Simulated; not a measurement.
# Ge4N4O2, PBE0: a self-consistent calculation at fixed positions

Program: an electronic-structure code (development build), plane waves with its own PAW datasets. The cell matches entry 1001224 of the Crystallography Open Database, at 1.038 times its volume per atom.

## Input

Lengths are in Å, energies in eV and positions fractional. Keys for the starting density, mixing and convergence are left out.

```yaml
crystal:
  lattice:
    - [4.713415, 2.912984, 0.0]
    - [4.713415, -2.912984, 0.0]
    - [0.0, 0.0, -5.167952]
  atoms:
    - { symbol: Ge, position: [0.322, 0.024, 0.679] }
    - { symbol: Ge, position: [0.678, 0.976, 0.179] }
    - { symbol: Ge, position: [0.976, 0.678, 0.679] }
    - { symbol: Ge, position: [0.024, 0.322, 0.179] }
    - { symbol: "N", position: [0.341, 0.069, 0.334] }
    - { symbol: "N", position: [0.659, 0.931, 0.834] }
    - { symbol: "N", position: [0.931, 0.659, 0.334] }
    - { symbol: "N", position: [0.069, 0.341, 0.834] }
    - { symbol: O, position: [0.246, 0.754, 0.77] }
    - { symbol: O, position: [0.754, 0.246, 0.27] }
kpoints:
  mp_grid: { grid: [2, 2, 2], shift: [0, 0, 0] }
magnetization:
  spin_polarized: false
scf:
  occupations: { method: fermi_dirac, width: 0.0115 }
hamiltonian:
  pseudopotentials: { kind: paw }
  xc: pbe0
basis:
  ecutwfc: 420
```

## Result

The hybrid ran on the mesh above. Its free energy and density were then corrected to a 4×4×4 mesh, by adding the change that a PBE run showed between the two meshes.

- Free energy: -19854.2607 eV per cell, -1985.4261 eV per atom (its zero depends on the PAW datasets)
- Valence electrons: 88
- k-points at the start of the run: 6
- Spin: not polarised

Electrons near each atom are the smooth valence density's integral over a sphere (radii in Å: Ge 1.40, N 1.02, O 0.95). The spheres may overlap, only waves up to 11 Å⁻¹ are summed, and the values aren't ionic charges.

| Atom | Electrons |
|---|---|
| Ge 1 | 14.30 |
| Ge 2 | 14.30 |
| Ge 3 | 14.30 |
| Ge 4 | 14.30 |
| N 5 | 5.14 |
| N 6 | 5.14 |
| N 7 | 5.14 |
| N 8 | 5.14 |
| O 9 | 5.80 |
| O 10 | 5.80 |

Long-wave Fourier components of the smooth valence density, as its integral over the cell times exp(-iG·r), in electrons:

| h k l | d, Å | Re | Im |
|---|---|---|---|
| 0 1 0 | 4.956 | 16.3 | 0.00 |
| 1 0 0 | 4.956 | 16.3 | 0.00 |
| 1 1 0 | 4.713 | -29.9 | 0.00 |
| 0 1 1 | 3.577 | -20.8 | -7.08 |
| 0 1 -1 | 3.577 | 20.8 | -7.08 |
| 1 0 1 | 3.577 | 20.8 | 7.08 |
| 1 0 -1 | 3.577 | -20.8 | 7.08 |
| 1 -1 0 | 2.913 | -21.9 | 0.00 |
| 1 2 0 | 2.766 | -27.7 | 0.00 |
| 2 1 0 | 2.766 | -27.7 | 0.00 |
| 0 0 2 | 2.584 | -36.0 | -14.3 |
| 1 -1 1 | 2.538 | 19.9 | 20.4 |
| 1 -1 -1 | 2.538 | -19.9 | 20.4 |
| 0 2 0 | 2.478 | -0.83 | 0.00 |

This state isn't known to be the ground state.
